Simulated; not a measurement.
# NaBr6YCs2, PBE: a self-consistent calculation at fixed positions

Program: an electronic-structure code (development build), plane waves with its own PAW datasets. The cell is strained, with displaced atoms. It was generated, and needn't be a real material.

## Input

Lengths are in Å, energies in eV and positions fractional. Keys for the starting density, mixing and convergence are left out.

```yaml
crystal:
  lattice:
    - [-0.011615, 5.796355, 5.766213]
    - [5.796782, -0.008242, 5.762841]
    - [5.774604, 5.770804, 0.013936]
  atoms:
    - { symbol: Na, position: [0.513903, 0.513923, 0.479423] }
    - { symbol: Br, position: [0.741544, 0.243935, 0.231528] }
    - { symbol: Br, position: [0.256519, 0.746722, 0.251604] }
    - { symbol: Br, position: [0.270794, 0.738247, 0.747524] }
    - { symbol: Br, position: [0.74553, 0.253633, 0.756994] }
    - { symbol: Br, position: [0.240054, 0.229071, 0.755885] }
    - { symbol: Br, position: [0.760924, 0.796727, 0.21727] }
    - { symbol: "Y", position: [0.995877, 0.004999, 0.980178] }
    - { symbol: Cs, position: [0.245062, 0.253329, 0.252216] }
    - { symbol: Cs, position: [0.729865, 0.748129, 0.767816] }
kpoints:
  mp_grid: { grid: [3, 3, 3], shift: [0.0, 0.0, 0.0] }
magnetization:
  spin_polarized: false
scf:
  occupations: { method: fermi_dirac }
  lower_state_search: "off"
hamiltonian:
  pseudopotentials: { kind: paw }
  xc: pbe
basis:
  ecutwfc: 420
```

## Result

- Free energy: -33393.8862 eV per cell, -3339.3886 eV per atom (its zero depends on the PAW datasets)
- Energy extrapolated to zero smearing: -33393.8862 eV per cell
- Valence electrons: 80
- k-points at the start of the run: 14
- Spin: not polarised

Electrons near each atom are the smooth valence density's integral over a sphere (radii in Å: Na 1.40, Br 1.40, Y 1.40, Cs 1.40). The spheres may overlap, only waves up to 11 Å⁻¹ are summed, and the values aren't ionic charges.

| Atom | Electrons |
|---|---|
| Na 1 | 8.22 |
| Br 2 | 6.10 |
| Br 3 | 6.09 |
| Br 4 | 6.10 |
| Br 5 | 6.12 |
| Br 6 | 6.12 |
| Br 7 | 6.17 |
| Y 8 | 8.83 |
| Cs 9 | 6.67 |
| Cs 10 | 6.67 |

Long-wave Fourier components of the smooth valence density, as its integral over the cell times exp(-iG·r), in electrons:

| h k l | d, Å | Re | Im |
|---|---|---|---|
| 1 0 0 | 6.688 | -0.56 | 0.85 |
| 0 1 0 | 6.683 | 2.64 | 0.23 |
| 1 1 1 | 6.671 | 4.35 | 1.45 |
| 0 0 1 | 6.649 | 3.71 | 0.15 |
| 0 1 1 | 5.791 | 14.9 | 0.31 |
| 1 0 1 | 5.788 | 14.6 | 3.03 |
| 1 1 0 | 5.758 | 15.4 | -1.36 |
| 1 -1 0 | 4.106 | 14.7 | 2.82 |
| 2 1 1 | 4.088 | 14.6 | 1.69 |
| 1 2 1 | 4.087 | 15.5 | -1.20 |
| 1 1 2 | 4.082 | 14.8 | 1.80 |
| 1 0 -1 | 4.079 | 14.7 | 0.98 |
| 0 1 -1 | 4.076 | 15.1 | -1.06 |
| 0 2 1 | 3.497 | 0.59 | 0.52 |

This state isn't known to be the ground state.
